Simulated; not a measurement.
# Cl8SbI3, PBE: a self-consistent calculation at fixed positions

Program: an electronic-structure code (development build), plane waves with its own PAW datasets. The cell is a slab in vacuum. It was generated, and needn't be a real material.

## Input

Lengths are in Å, energies in eV and positions fractional. Keys for the starting density, mixing and convergence are left out.

```yaml
crystal:
  lattice:
    - [7.706438, 0.0, 0.0]
    - [-0.849355, -9.06279, 0.0]
    - [0.0, 0.0, 16.711202]
  atoms:
    - { symbol: Cl, position: [0.918845, 0.193955, 0.018338] }
    - { symbol: Cl, position: [0.119689, 0.50723, 0.194673] }
    - { symbol: Cl, position: [0.5234, 0.06063, 0.137081] }
    - { symbol: Cl, position: [0.520041, 0.652057, 0.073681] }
    - { symbol: Cl, position: [0.380513, 0.334692, 0.269027] }
    - { symbol: Cl, position: [0.586609, 0.857931, 0.277658] }
    - { symbol: Sb, position: [0.527045, 0.122603, 0.270396] }
    - { symbol: I, position: [0.995524, 0.845212, 0.122399] }
    - { symbol: I, position: [0.154848, 0.129962, 0.080854] }
    - { symbol: I, position: [0.825182, 0.5683, 0.139233] }
    - { symbol: Cl, position: [0.189871, 0.037836, 0.292169] }
    - { symbol: Cl, position: [0.777753, 0.164007, 0.245635] }
kpoints:
  mp_grid: { grid: [3, 2, 1], shift: [0.0, 0.5, 0.0] }
magnetization:
  spin_polarized: false
scf:
  occupations: { method: fermi_dirac }
  lower_state_search: "off"
hamiltonian:
  pseudopotentials: { kind: paw }
  xc: pbe
basis:
  ecutwfc: 420
```

## Result

- Free energy: -37659.3935 eV per cell, -3138.2828 eV per atom (its zero depends on the PAW datasets)
- Energy extrapolated to zero smearing: -37659.3266 eV per cell
- Valence electrons: 122
- k-points at the start of the run: 3
- Spin: not polarised

Electrons near each atom are the smooth valence density's integral over a sphere (radii in Å: Cl 1.28, Sb 1.40, I 1.40). The spheres may overlap, only waves up to 11 Å⁻¹ are summed, and the values aren't ionic charges.

| Atom | Electrons |
|---|---|
| Cl 1 | 6.25 |
| Cl 2 | 6.10 |
| Cl 3 | 6.27 |
| Cl 4 | 6.05 |
| Cl 5 | 6.19 |
| Cl 6 | 6.14 |
| Sb 7 | 13.58 |
| I 8 | 15.02 |
| I 9 | 15.09 |
| I 10 | 14.91 |
| Cl 11 | 6.10 |
| Cl 12 | 6.54 |

Long-wave Fourier components of the smooth valence density, as the integral over the cell of the density times exp(-iG·r), in electrons:

| h k l | d, Å | Re | Im |
|---|---|---|---|
| 0 0 1 | 16.711 | 51.4 | -89.4 |
| 0 1 0 | 9.063 | 23.6 | -11.6 |
| 0 0 2 | 8.356 | -27.2 | -51.2 |
| 0 1 1 | 7.967 | -4.10 | -15.0 |
| 0 1 -1 | 7.967 | 12.0 | 19.2 |
| 1 0 0 | 7.673 | 8.83 | 3.23 |
| 1 0 1 | 6.973 | 25.8 | 4.04 |
| 1 0 -1 | 6.973 | 18.9 | 0.45 |
| 1 -1 0 | 6.146 | 8.76 | -19.7 |
| 0 1 2 | 6.143 | 5.90 | 9.39 |
| 0 1 -2 | 6.143 | -17.8 | 4.21 |
| 1 -1 1 | 5.768 | -3.43 | -7.04 |
| 1 -1 -1 | 5.768 | 33.9 | -9.02 |
| 1 0 2 | 5.652 | 25.0 | -29.9 |

This state isn't known to be the ground state.
